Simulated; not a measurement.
# LaBAl2Ru2, r2SCANh: a self-consistent calculation at fixed positions

Program: an electronic-structure code (development build), plane waves with its own PAW datasets. The cell is strained, with displaced atoms. It was generated, and needn't be a real material.

## Input

Lengths are in Å, energies in eV and positions fractional. Keys for the starting density, mixing and convergence are left out.

```yaml
crystal:
  lattice:
    - [4.255391, -0.032928, 0.02994]
    - [-0.032928, 4.31159, -0.007452]
    - [0.040256, -0.01002, 5.705867]
  atoms:
    - { symbol: La, position: [0.001642, 0.996192, 0.496847] }
    - { symbol: B, position: [0.999399, 0.998651, 0.000828] }
    - { symbol: Al, position: [0.4899, 0.501288, 0.258418] }
    - { symbol: Al, position: [0.49936, 0.497255, 0.746883] }
    - { symbol: Ru, position: [0.004265, 0.504844, 0.994872], spin: 2.0 }
    - { symbol: Ru, position: [0.507502, 0.001705, 0.003171], spin: 2.0 }
kpoints:
  mp_grid: { grid: [3, 3, 2], shift: [0, 0, 0] }
magnetization:
  spin_polarized: true
scf:
  occupations: { method: cold, width: 0.0401 }
hamiltonian:
  pseudopotentials: { kind: paw }
  xc: r2scanh
basis:
  ecutwfc: 500
```

## Result

The hybrid ran on the mesh above. Its free energy and density were then corrected to a 4×4×3 mesh, by adding the change that an r2SCAN run showed between the two meshes.

- Free energy: -19286.1351 eV per cell, -3214.3559 eV per atom (its zero depends on the PAW datasets)
- Valence electrons: 52
- k-points at the start of the run: 10
- Spin: collinear
- Total spin moment of the cell: about 0.0 μB

Electrons near each atom are the smooth valence density's integral over a sphere (radii in Å: La 1.40, B 1.15, Al 1.40, Ru 1.40). The spheres may overlap, only waves up to 11 Å⁻¹ are summed, and the values aren't ionic charges. The spin moments are the program's own, from other spheres that don't overlap.

| Atom | Electrons | Spin moment, μB |
|---|---|---|
| La 1 | 8.15 | -0.02 |
| B 2 | 3.00 | 0.00 |
| Al 3 | 2.28 | 0.00 |
| Al 4 | 2.31 | 0.00 |
| Ru 5 | 15.38 | 0.01 |
| Ru 6 | 15.38 | 0.05 |

Long-wave Fourier components of the smooth valence density, as its integral over the cell times exp(-iG·r), in electrons:

| h k l | d, Å | Re | Im |
|---|---|---|---|
| 0 0 1 | 5.705 | 22.0 | 0.00 |
| 0 1 0 | 4.311 | 5.67 | 0.41 |
| 1 0 0 | 4.255 | 5.65 | 0.10 |
| 0 1 -1 | 3.445 | -3.21 | 0.80 |
| 0 1 1 | 3.434 | -3.17 | -0.57 |
| 1 0 1 | 3.434 | -3.22 | 0.75 |
| 1 0 -1 | 3.388 | -3.10 | -0.18 |
| 1 -1 0 | 3.052 | -13.2 | 0.23 |
| 1 1 0 | 3.005 | -13.1 | 1.26 |
| 0 0 2 | 2.853 | 22.2 | 0.38 |
| 1 -1 1 | 2.705 | -19.5 | 0.22 |
| 1 -1 -1 | 2.677 | -19.3 | 0.56 |
| 1 1 1 | 2.667 | -19.2 | 0.81 |
| 1 1 -1 | 2.651 | -19.0 | 1.14 |

This state isn't known to be the ground state.
